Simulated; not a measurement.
# S4Tl3Ta, a composed functional: a self-consistent calculation at fixed positions

Program: an electronic-structure code (development build), plane waves with its own PAW datasets. The cell is a known structure type with other elements put in, at an estimated volume, with no exact symmetry. It was generated, and needn't be a real material.

## Input

Lengths are in Å, energies in eV and positions fractional. Keys for the starting density, mixing and convergence are left out.

```yaml
crystal:
  lattice:
    - [-3.87810071, 3.93495273, 3.95110158]
    - [3.85882131, -3.83510003, 3.83196848]
    - [3.85369166, 3.81069097, -3.85124789]
  atoms:
    - { symbol: S, position: [0.400109, 0.362348, 0.328263] }
    - { symbol: S, position: [0.569168, 0.97906, 0.944342] }
    - { symbol: S, position: [0.102277, 0.090019, 0.735136] }
    - { symbol: S, position: [0.999496, 0.622956, 0.943205] }
    - { symbol: Tl, position: [0.998868, 0.512659, 0.51215] }
    - { symbol: Tl, position: [0.49698, 0.980801, 0.490276] }
    - { symbol: Tl, position: [0.558683, 0.573118, 0.026877] }
    - { symbol: Ta, position: [0.922475, 0.918537, 0.944122] }
kpoints:
  mp_grid: { grid: [2, 2, 2], shift: [0, 0, 0] }
magnetization:
  spin_polarized: false
scf:
  occupations: { method: fermi_dirac }
hamiltonian:
  pseudopotentials: { kind: paw }
  xc:
    exchange: pbe
    correlation: pbe
    exx: { coeff: 0.127, omega: 0.327 }
basis:
  ecutwfc: 420
```

## Result

The hybrid ran on the mesh above. Its free energy and density were then corrected to a 3×4×4 mesh, by adding the change that a PBE run showed between the two meshes.

- Free energy: -47880.7887 eV per cell, -5985.0986 eV per atom (its zero depends on the PAW datasets)
- Valence electrons: 76
- k-points at the start of the run: 8
- Spin: not polarised

Electrons near each atom are the smooth valence density's integral over a sphere (radii in Å: S 1.32, Tl 1.40, Ta 1.40). The spheres may overlap, only waves up to 11 Å⁻¹ are summed, and the values aren't ionic charges.

| Atom | Electrons |
|---|---|
| S 1 | 5.05 |
| S 2 | 5.21 |
| S 3 | 5.19 |
| S 4 | 5.46 |
| Tl 5 | 11.17 |
| Tl 6 | 11.15 |
| Tl 7 | 11.18 |
| Ta 8 | 11.01 |

Long-wave Fourier components of the smooth valence density, as the integral over the cell of the density times exp(-iG·r), in electrons:

| h k l | d, Å | Re | Im |
|---|---|---|---|
| 1 0 0 | 5.561 | -0.49 | 4.72 |
| 1 0 -1 | 5.491 | 2.07 | -1.78 |
| 1 -1 0 | 5.481 | 1.75 | -1.41 |
| 0 1 0 | 5.464 | 1.69 | 9.35 |
| 0 0 1 | 5.447 | 5.16 | 5.61 |
| 0 1 -1 | 5.420 | 4.51 | 2.37 |
| 1 1 -1 | 3.890 | 19.1 | 3.33 |
| 1 -1 1 | 3.872 | 25.9 | 0.05 |
| 1 -1 -1 | 3.856 | 25.7 | 0.45 |
| 2 0 -1 | 3.206 | -4.97 | -5.47 |
| 2 -1 0 | 3.198 | -1.93 | -3.90 |
| 1 1 0 | 3.188 | -9.52 | 3.04 |
| 2 -1 -1 | 3.181 | -2.54 | -4.11 |
| 1 0 1 | 3.180 | -0.81 | 16.8 |

This state isn't known to be the ground state.
